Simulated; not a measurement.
# W, a composed functional: a self-consistent calculation at fixed positions

Program: an electronic-structure code (development build), plane waves with its own PAW datasets. The cell matches entry 9006518 of the Crystallography Open Database, at 1.036 times its volume per atom.

## Input

Lengths are in Å, energies in eV and positions fractional. Keys for the starting density, mixing and convergence are left out.

```yaml
crystal:
  lattice:
    - [-1.61998842, 1.61998842, 1.61998842]
    - [1.61998842, -1.61998842, 1.61998842]
    - [1.61998842, 1.61998842, -1.61998842]
  atoms:
    - { symbol: W, position: [0.0, 0.0, 0.0], spin: 1.0 }
kpoints:
  mp_grid: { grid: [5, 5, 5], shift: [0, 0, 0] }
magnetization:
  spin_polarized: true
scf:
  occupations: { method: fermi_dirac, width: 0.1032 }
hamiltonian:
  pseudopotentials: { kind: paw }
  xc:
    exchange: pbe
    correlation: pbe
    exx: { coeff: 0.228, omega: 0.197 }
basis:
  ecutwfc: 420
```

## Result

The hybrid ran on the mesh above. Its free energy and density were then corrected to a 8×8×8 mesh, by adding the change that a PBE run showed between the two meshes.

- Free energy: -10385.5957 eV per cell, -10385.5957 eV per atom (its zero depends on the PAW datasets)
- Valence electrons: 14
- k-points at the start of the run: 10
- Spin: collinear, with every site's spin moment under 0.01 μB

Electrons near each atom are the smooth valence density's integral over a sphere (radii in Å: W 1.40). The spheres may overlap, only waves up to 11 Å⁻¹ are summed, and the values aren't ionic charges.

| Atom | Electrons |
|---|---|
| W 1 | 12.45 |

Long-wave Fourier components of the smooth valence density, as its integral over the cell times exp(-iG·r), in electrons:

| h k l | d, Å | Re | Im |
|---|---|---|---|
| 0 0 1 | 2.291 | 4.93 | 0.00 |
| 0 1 0 | 2.291 | 4.93 | 0.00 |
| 0 1 -1 | 2.291 | 4.93 | 0.00 |
| 1 0 0 | 2.291 | 4.93 | 0.00 |
| 1 0 -1 | 2.291 | 4.93 | 0.00 |
| 1 -1 0 | 2.291 | 4.93 | 0.00 |
| 1 1 -1 | 1.620 | 2.26 | 0.00 |
| 1 -1 1 | 1.620 | 2.26 | 0.00 |
| 1 -1 -1 | 1.620 | 2.26 | 0.00 |
| 0 1 1 | 1.323 | 1.14 | 0.00 |
| 0 1 -2 | 1.323 | 1.14 | 0.00 |
| 0 2 -1 | 1.323 | 1.14 | 0.00 |
| 1 0 1 | 1.323 | 1.14 | 0.00 |
| 1 0 -2 | 1.323 | 1.14 | 0.00 |

This state isn't known to be the ground state.
